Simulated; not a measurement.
# Ir10Ce2, PBE: a self-consistent calculation at fixed positions

Program: an electronic-structure code (development build), plane waves with its own PAW datasets. The cell is strained, with displaced atoms. It was generated, and needn't be a real material.

## Input

Lengths are in Å, energies in eV and positions fractional. Keys for the starting density, mixing and convergence are left out.

```yaml
crystal:
  lattice:
    - [5.353411, -0.133411, -0.022576]
    - [-2.792243, 4.663932, 0.021046]
    - [-0.036997, 0.018465, 8.353233]
  atoms:
    - { symbol: Ir, position: [0.309282, 0.637213, 0.989155] }
    - { symbol: Ir, position: [0.304438, 0.651687, 0.509027] }
    - { symbol: Ir, position: [0.690856, 0.345151, 0.002986] }
    - { symbol: Ir, position: [0.657864, 0.366355, 0.499302] }
    - { symbol: Ce, position: [0.954798, 0.950684, 0.957511] }
    - { symbol: Ce, position: [0.93781, 0.939026, 0.475489] }
    - { symbol: Ir, position: [0.507325, 0.981947, 0.257662] }
    - { symbol: Ir, position: [0.541569, 0.071362, 0.745158] }
    - { symbol: Ir, position: [0.477296, 0.497124, 0.270849] }
    - { symbol: Ir, position: [0.515445, 0.534584, 0.753517] }
    - { symbol: Ir, position: [0.992614, 0.481263, 0.240678] }
    - { symbol: Ir, position: [0.031191, 0.511905, 0.761418] }
kpoints:
  mp_grid: { grid: [4, 4, 2], shift: [0.5, 0.5, 0.5] }
magnetization:
  spin_polarized: false
scf:
  occupations: { method: fermi_dirac }
  lower_state_search: "off"
hamiltonian:
  pseudopotentials: { kind: paw }
  xc: pbe
basis:
  ecutwfc: 420
```

## Result

- Free energy: -132505.0275 eV per cell, -11042.0856 eV per atom (its zero depends on the PAW datasets)
- Energy extrapolated to zero smearing: -132504.7992 eV per cell
- Valence electrons: 194
- k-points at the start of the run: 16
- Spin: not polarised

Electrons near each atom are the smooth valence density's integral over a sphere (radii in Å: Ir 1.40, Ce 1.40). The spheres may overlap, only waves up to 11 Å⁻¹ are summed, and the values aren't ionic charges.

| Atom | Electrons |
|---|---|
| Ir 1 | 16.45 |
| Ir 2 | 16.35 |
| Ir 3 | 16.35 |
| Ir 4 | 16.42 |
| Ce 5 | 9.44 |
| Ce 6 | 9.49 |
| Ir 7 | 16.19 |
| Ir 8 | 16.33 |
| Ir 9 | 16.33 |
| Ir 10 | 16.41 |
| Ir 11 | 16.38 |
| Ir 12 | 16.66 |

Long-wave Fourier components of the smooth valence density, as its integral over the cell times exp(-iG·r), in electrons:

| h k l | d, Å | Re | Im |
|---|---|---|---|
| 0 0 1 | 8.353 | -1.16 | 2.85 |
| 1 -1 0 | 4.726 | -36.1 | 4.19 |
| 0 1 0 | 4.593 | -46.0 | 3.21 |
| 1 0 0 | 4.525 | -33.2 | 5.23 |
| 0 0 2 | 4.176 | -11.9 | 10.4 |
| 1 -1 -1 | 4.130 | -7.03 | 1.96 |
| 1 -1 1 | 4.096 | -2.52 | 2.67 |
| 0 1 1 | 4.032 | -0.87 | -3.19 |
| 0 1 -1 | 4.018 | -0.65 | -1.03 |
| 1 0 -1 | 3.987 | 6.91 | 0.29 |
| 1 0 1 | 3.970 | 4.88 | 0.87 |
| 1 -1 -2 | 3.144 | 11.4 | -12.1 |
| 1 -1 2 | 3.115 | 8.81 | 1.37 |
| 0 1 2 | 3.096 | 1.32 | 5.34 |

This state isn't known to be the ground state.
